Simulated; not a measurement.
# O2H2Na2, PBE: a self-consistent calculation at fixed positions

Program: an electronic-structure code (development build), plane waves with its own PAW datasets. The cell is strained, with displaced atoms. It was generated, and needn't be a real material.

## Input

Lengths are in Å, energies in eV and positions fractional. Keys for the starting density, mixing and convergence are left out.

```yaml
crystal:
  lattice:
    - [3.222289, -0.009894, -0.014628]
    - [-0.01019, 3.352957, 0.02622]
    - [1.203698, 0.039739, 5.705185]
  atoms:
    - { symbol: O, position: [0.167271, 0.252006, 0.235546] }
    - { symbol: O, position: [0.842273, 0.751186, 0.764991] }
    - { symbol: H, position: [0.070921, 0.254192, 0.388157] }
    - { symbol: H, position: [0.92847, 0.742622, 0.610958] }
    - { symbol: Na, position: [0.324177, 0.2506, 0.819596] }
    - { symbol: Na, position: [0.676233, 0.745378, 0.180198] }
kpoints:
  mp_grid: { grid: [6, 5, 3], shift: [0.0, 0.0, 0.0] }
magnetization:
  spin_polarized: false
scf:
  occupations: { method: fermi_dirac }
  lower_state_search: "off"
hamiltonian:
  pseudopotentials: { kind: paw }
  xc: pbe
basis:
  ecutwfc: 420
```

## Result

- Free energy: -4141.8702 eV per cell, -690.3117 eV per atom (its zero depends on the PAW datasets)
- Energy extrapolated to zero smearing: -4141.8702 eV per cell
- Valence electrons: 32
- k-points at the start of the run: 46
- Spin: not polarised

Electrons near each atom are the smooth valence density's integral over a sphere (radii in Å: O 0.95, H 0.66, Na 1.40). The spheres may overlap, only waves up to 11 Å⁻¹ are summed, and the values aren't ionic charges.

| Atom | Electrons |
|---|---|
| O 1 | 5.93 |
| O 2 | 5.93 |
| H 3 | 1.33 |
| H 4 | 1.32 |
| Na 5 | 8.47 |
| Na 6 | 8.48 |

Long-wave Fourier components of the smooth valence density, as its integral over the cell times exp(-iG·r), in electrons:

| h k l | d, Å | Re | Im |
|---|---|---|---|
| 0 0 1 | 5.710 | 6.73 | 0.00 |
| 0 1 0 | 3.353 | -0.29 | 0.00 |
| 1 0 0 | 3.156 | -0.14 | -0.15 |
| 1 0 1 | 3.034 | -0.13 | 0.23 |
| 0 1 1 | 2.911 | 2.18 | 0.26 |
| 0 1 -1 | 2.872 | -2.37 | -0.21 |
| 0 0 2 | 2.855 | -17.3 | 0.02 |
| 1 0 -1 | 2.552 | -5.46 | -0.18 |
| 1 0 2 | 2.369 | 7.10 | 0.17 |
| 1 -1 0 | 2.308 | 17.1 | -0.27 |
| 1 1 0 | 2.288 | -16.9 | 0.12 |
| 1 -1 1 | 2.250 | 13.4 | -0.21 |
| 1 1 1 | 2.249 | -13.6 | 0.06 |
| 0 1 2 | 2.190 | 8.42 | 0.15 |

This state isn't known to be the ground state.
